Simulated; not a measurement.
# Ag2InLi, PBE: a self-consistent calculation at fixed positions

Program: an electronic-structure code (development build), plane waves with its own PAW datasets. The cell is strained, with displaced atoms. It was generated, and needn't be a real material.

## Input

Lengths are in Å, energies in eV and positions fractional. Keys for the starting density, mixing and convergence are left out.

```yaml
crystal:
  lattice:
    - [-0.048434, 3.308934, 3.166401]
    - [3.476351, -0.154821, 3.272788]
    - [3.380893, 3.319863, -0.059362]
  atoms:
    - { symbol: Ag, position: [0.233913, 0.248875, 0.25965] }
    - { symbol: Ag, position: [0.747479, 0.763722, 0.745405] }
    - { symbol: In, position: [0.998628, 0.020222, 0.007679] }
    - { symbol: Li, position: [0.485561, 0.50325, 0.50801] }
kpoints:
  mp_grid: { grid: [5, 5, 5], shift: [0.0, 0.5, 0.0] }
magnetization:
  spin_polarized: false
scf:
  occupations: { method: methfessel_paxton, width: 0.0325 }
  lower_state_search: "off"
hamiltonian:
  pseudopotentials: { kind: paw }
  xc: pbe
basis:
  ecutwfc: 420
```

## Result

- Free energy: -20984.4134 eV per cell, -5246.1034 eV per atom (its zero depends on the PAW datasets)
- Energy extrapolated to zero smearing: -20984.4134 eV per cell
- Valence electrons: 54
- k-points at the start of the run: 63
- Spin: not polarised

Electrons near each atom are the smooth valence density's integral over a sphere (radii in Å: Ag 1.40, In 1.40, Li 1.40). The spheres may overlap, only waves up to 11 Å⁻¹ are summed, and the values aren't ionic charges.

| Atom | Electrons |
|---|---|
| Ag 1 | 18.04 |
| Ag 2 | 18.03 |
| In 3 | 11.48 |
| Li 4 | 2.65 |

Long-wave Fourier components of the smooth valence density, as the integral over the cell of the density times exp(-iG·r), in electrons:

| h k l | d, Å | Re | Im |
|---|---|---|---|
| 0 1 0 | 4.018 | 8.51 | -1.19 |
| 0 0 1 | 3.875 | 5.67 | -0.31 |
| 1 0 0 | 3.847 | 8.23 | -0.04 |
| 1 1 1 | 3.780 | 5.46 | -1.54 |
| 0 1 1 | 3.450 | -17.3 | -0.09 |
| 1 0 1 | 3.386 | -17.0 | -1.42 |
| 1 1 0 | 3.246 | -16.6 | -1.32 |
| 1 -1 0 | 2.469 | 29.0 | 3.10 |
| 0 1 -1 | 2.404 | 28.3 | -0.92 |
| 1 2 1 | 2.379 | 27.7 | -2.46 |
| 1 1 2 | 2.368 | 27.8 | -1.56 |
| 1 0 -1 | 2.350 | 27.6 | 2.05 |
| 2 1 1 | 2.288 | 26.7 | 0.49 |
| 0 2 1 | 2.107 | 2.48 | -1.30 |

This state isn't known to be the ground state.
